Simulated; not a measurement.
# NiCl2, a composed functional: a self-consistent calculation at fixed positions

Program: an electronic-structure code (development build), plane waves with its own PAW datasets. The cell is a slab in vacuum. It was generated, and needn't be a real material.

## Input

Lengths are in Å, energies in eV and positions fractional. Keys for the starting density, mixing and convergence are left out.

```yaml
crystal:
  lattice:
    - [3.63658, 0.0, 0.0]
    - [0.023422, -6.259067, 0.0]
    - [0.0, 0.0, 18.58184692]
  atoms:
    - { symbol: Ni, position: [0.63374, 0.856911, 0.54256431] }
    - { symbol: Cl, position: [0.085842, 0.732697, 0.47711923] }
    - { symbol: Cl, position: [0.648207, 0.224618, 0.45743569] }
kpoints:
  mp_grid: { grid: [5, 3, 1], shift: [0.5, 0.0, 0.0] }
magnetization:
  spin_polarized: false
scf:
  occupations: { method: methfessel_paxton, width: 0.0664 }
  lower_state_search: "off"
hamiltonian:
  pseudopotentials: { kind: paw }
  xc:
    exchange: { pbe: { weight: 1.0, kappa: 0.92, mu: 0.2118 } }
    correlation: pbe
efield:
  axis: 3
  dipole_correction: true
basis:
  ecutwfc: 420
```

## Result

- Free energy: -7993.7623 eV per cell, -2664.5874 eV per atom (its zero depends on the PAW datasets)
- Energy extrapolated to zero smearing: -7993.7602 eV per cell
- Valence electrons: 32
- k-points at the start of the run: 8
- Spin: not polarised

Electrons near each atom are the smooth valence density's integral over a sphere (radii in Å: Ni 1.38, Cl 1.28). The spheres may overlap, only waves up to 11 Å⁻¹ are summed, and the values aren't ionic charges.

| Atom | Electrons |
|---|---|
| Ni 1 | 17.08 |
| Cl 2 | 6.13 |
| Cl 3 | 5.96 |

Long-wave Fourier components of the smooth valence density, as its integral over the cell times exp(-iG·r), in electrons:

| h k l | d, Å | Re | Im |
|---|---|---|---|
| 0 0 1 | 18.582 | -30.6 | 1.80 |
| 0 0 2 | 9.291 | 26.8 | -3.53 |
| 0 1 0 | 6.259 | 10.6 | 12.8 |
| 0 0 3 | 6.194 | -21.2 | 5.10 |
| 0 1 1 | 5.932 | -14.2 | -9.95 |
| 0 1 -1 | 5.932 | -6.01 | -14.9 |
| 0 1 2 | 5.191 | 16.4 | 6.59 |
| 0 1 -2 | 5.191 | 1.13 | 16.0 |
| 0 0 4 | 4.646 | 14.6 | -6.39 |
| 0 1 3 | 4.403 | -17.0 | -3.04 |
| 0 1 -3 | 4.403 | 3.45 | -15.9 |
| 0 1 4 | 3.730 | 15.9 | -0.42 |
| 0 1 -4 | 3.730 | -7.24 | 14.7 |
| 0 0 5 | 3.716 | -7.98 | 7.26 |

This state isn't known to be the ground state.
